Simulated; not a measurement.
# ZrCl6LiCs2, PBE: a self-consistent calculation at fixed positions

Program: an electronic-structure code (development build), plane waves with its own PAW datasets. The cell is a known structure type with other elements put in, then strained and with its atoms displaced. It was generated, and needn't be a real material.

## Input

Lengths are in Å, energies in eV and positions fractional. Keys for the starting density, mixing and convergence are left out.

```yaml
crystal:
  lattice:
    - [0.000422, 5.075644, 5.099235]
    - [5.138455, -0.005854, 5.105511]
    - [5.138974, 5.082439, -0.006373]
  atoms:
    - { symbol: Zr, position: [0.997734, 0.998637, 0.010614] }
    - { symbol: Cl, position: [0.750854, 0.252682, 0.246109] }
    - { symbol: Cl, position: [0.258012, 0.743449, 0.246926] }
    - { symbol: Cl, position: [0.239555, 0.764838, 0.741533] }
    - { symbol: Cl, position: [0.745388, 0.254345, 0.754726] }
    - { symbol: Cl, position: [0.246946, 0.251084, 0.746741] }
    - { symbol: Cl, position: [0.743026, 0.748984, 0.250346] }
    - { symbol: Li, position: [0.501865, 0.504368, 0.486581] }
    - { symbol: Cs, position: [0.241979, 0.24997, 0.254661] }
    - { symbol: Cs, position: [0.75125, 0.753826, 0.748775] }
kpoints:
  mp_grid: { grid: [3, 3, 3], shift: [0.5, 0.0, 0.5] }
magnetization:
  spin_polarized: false
scf:
  occupations: { method: fermi_dirac, width: 0.1081 }
  lower_state_search: "off"
hamiltonian:
  pseudopotentials: { kind: paw }
  xc: pbe
basis:
  ecutwfc: 420
```

## Result

- Free energy: -22225.6551 eV per cell, -2222.5655 eV per atom (its zero depends on the PAW datasets)
- Energy extrapolated to zero smearing: -22225.5276 eV per cell
- Valence electrons: 75
- k-points at the start of the run: 14
- Spin: not polarised

Electrons near each atom are the smooth valence density's integral over a sphere (radii in Å: Zr 1.40, Cl 1.28, Li 1.40, Cs 1.40). The spheres may overlap, only waves up to 11 Å⁻¹ are summed, and the values aren't ionic charges.

| Atom | Electrons |
|---|---|
| Zr 1 | 9.97 |
| Cl 2 | 6.27 |
| Cl 3 | 6.27 |
| Cl 4 | 6.25 |
| Cl 5 | 6.25 |
| Cl 6 | 6.25 |
| Cl 7 | 6.26 |
| Li 8 | 2.64 |
| Cs 9 | 6.70 |
| Cs 10 | 6.70 |

Long-wave Fourier components of the smooth valence density, as its integral over the cell times exp(-iG·r), in electrons:

| h k l | d, Å | Re | Im |
|---|---|---|---|
| 0 0 1 | 5.904 | 6.86 | -0.79 |
| 0 1 0 | 5.903 | 7.25 | 0.11 |
| 1 1 1 | 5.894 | 6.82 | -0.49 |
| 1 0 0 | 5.894 | 7.30 | 0.18 |
| 0 1 1 | 5.138 | 10.6 | 0.18 |
| 1 1 0 | 5.106 | 10.6 | -0.68 |
| 1 0 1 | 5.082 | 10.5 | 0.98 |
| 1 0 -1 | 3.622 | 8.32 | 0.47 |
| 1 2 1 | 3.622 | 8.37 | -0.34 |
| 1 1 2 | 3.614 | 8.31 | -0.53 |
| 1 -1 0 | 3.613 | 8.43 | 0.03 |
| 0 1 -1 | 3.606 | 8.25 | -0.56 |
| 2 1 1 | 3.597 | 8.31 | -0.06 |
| 0 1 2 | 3.095 | 4.79 | -1.05 |

This state isn't known to be the ground state.
